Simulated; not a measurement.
# O7Mg2P2, r2SCAN: a self-consistent calculation at fixed positions

Program: an electronic-structure code (development build), plane waves with its own PAW datasets. The cell is a slab in vacuum. It was generated, and needn't be a real material.

## Input

Lengths are in Å, energies in eV and positions fractional. Keys for the starting density, mixing and convergence are left out.

```yaml
crystal:
  lattice:
    - [4.555253, 0.0, 0.0]
    - [-0.038098, -8.274657, 0.0]
    - [0.0, 0.0, 19.43040098]
  atoms:
    - { symbol: O, position: [0.120112, 0.649109, 0.53232774] }
    - { symbol: O, position: [0.321049, 0.007739, 0.44621174] }
    - { symbol: O, position: [0.751907, 0.503349, 0.45808136] }
    - { symbol: O, position: [0.741479, 0.813069, 0.45318169] }
    - { symbol: O, position: [0.328974, 0.308347, 0.44522659] }
    - { symbol: Mg, position: [0.619757, 0.34706, 0.53231507] }
    - { symbol: Mg, position: [0.623484, 0.956267, 0.52923288] }
    - { symbol: P, position: [0.125686, 0.151331, 0.43745881] }
    - { symbol: P, position: [0.951665, 0.655902, 0.45877779] }
    - { symbol: O, position: [0.874807, 0.147063, 0.49793711] }
    - { symbol: O, position: [0.37569, 0.157189, 0.5625412] }
kpoints:
  mp_grid: { grid: [4, 2, 1], shift: [0.0, 0.0, 0.0] }
magnetization:
  spin_polarized: false
scf:
  occupations: { method: fermi_dirac }
  lower_state_search: "off"
hamiltonian:
  pseudopotentials: { kind: paw }
  xc: r2scan
efield:
  axis: 3
  dipole_correction: true
basis:
  ecutwfc: 500
```

## Result

- Free energy: -9348.8507 eV per cell, -849.8955 eV per atom (its zero depends on the PAW datasets)
- Energy extrapolated to zero smearing: -9348.7677 eV per cell
- Valence electrons: 72
- k-points at the start of the run: 6
- Spin: not polarised

Electrons near each atom are the smooth valence density's integral over a sphere (radii in Å: O 0.95, Mg 1.40, P 1.39). The spheres may overlap, only waves up to 11 Å⁻¹ are summed, and the values aren't ionic charges.

| Atom | Electrons |
|---|---|
| O 1 | 5.68 |
| O 2 | 5.87 |
| O 3 | 5.84 |
| O 4 | 5.77 |
| O 5 | 5.75 |
| Mg 6 | 9.14 |
| Mg 7 | 9.19 |
| P 8 | 7.60 |
| P 9 | 7.24 |
| O 10 | 5.80 |
| O 11 | 5.51 |

Long-wave Fourier components of the smooth valence density, as the integral over the cell of the density times exp(-iG·r), in electrons:

| h k l | d, Å | Re | Im |
|---|---|---|---|
| 0 0 1 | 19.430 | -68.6 | -3.26 |
| 0 0 2 | 9.715 | 59.0 | 5.62 |
| 0 1 0 | 8.275 | 7.22 | -10.2 |
| 0 1 1 | 7.613 | -5.48 | 9.91 |
| 0 1 -1 | 7.613 | -7.97 | 9.07 |
| 0 0 3 | 6.477 | -45.3 | -6.44 |
| 0 1 2 | 6.299 | 3.01 | -8.31 |
| 0 1 -2 | 6.299 | 7.72 | -6.66 |
| 0 1 3 | 5.100 | -0.34 | 5.97 |
| 0 1 -3 | 5.100 | -6.74 | 3.59 |
| 0 0 4 | 4.858 | 29.8 | 5.57 |
| 1 0 0 | 4.555 | -8.40 | 7.24 |
| 1 0 1 | 4.435 | 7.44 | -10.2 |
| 1 0 -1 | 4.435 | 8.38 | -5.17 |

This state isn't known to be the ground state.
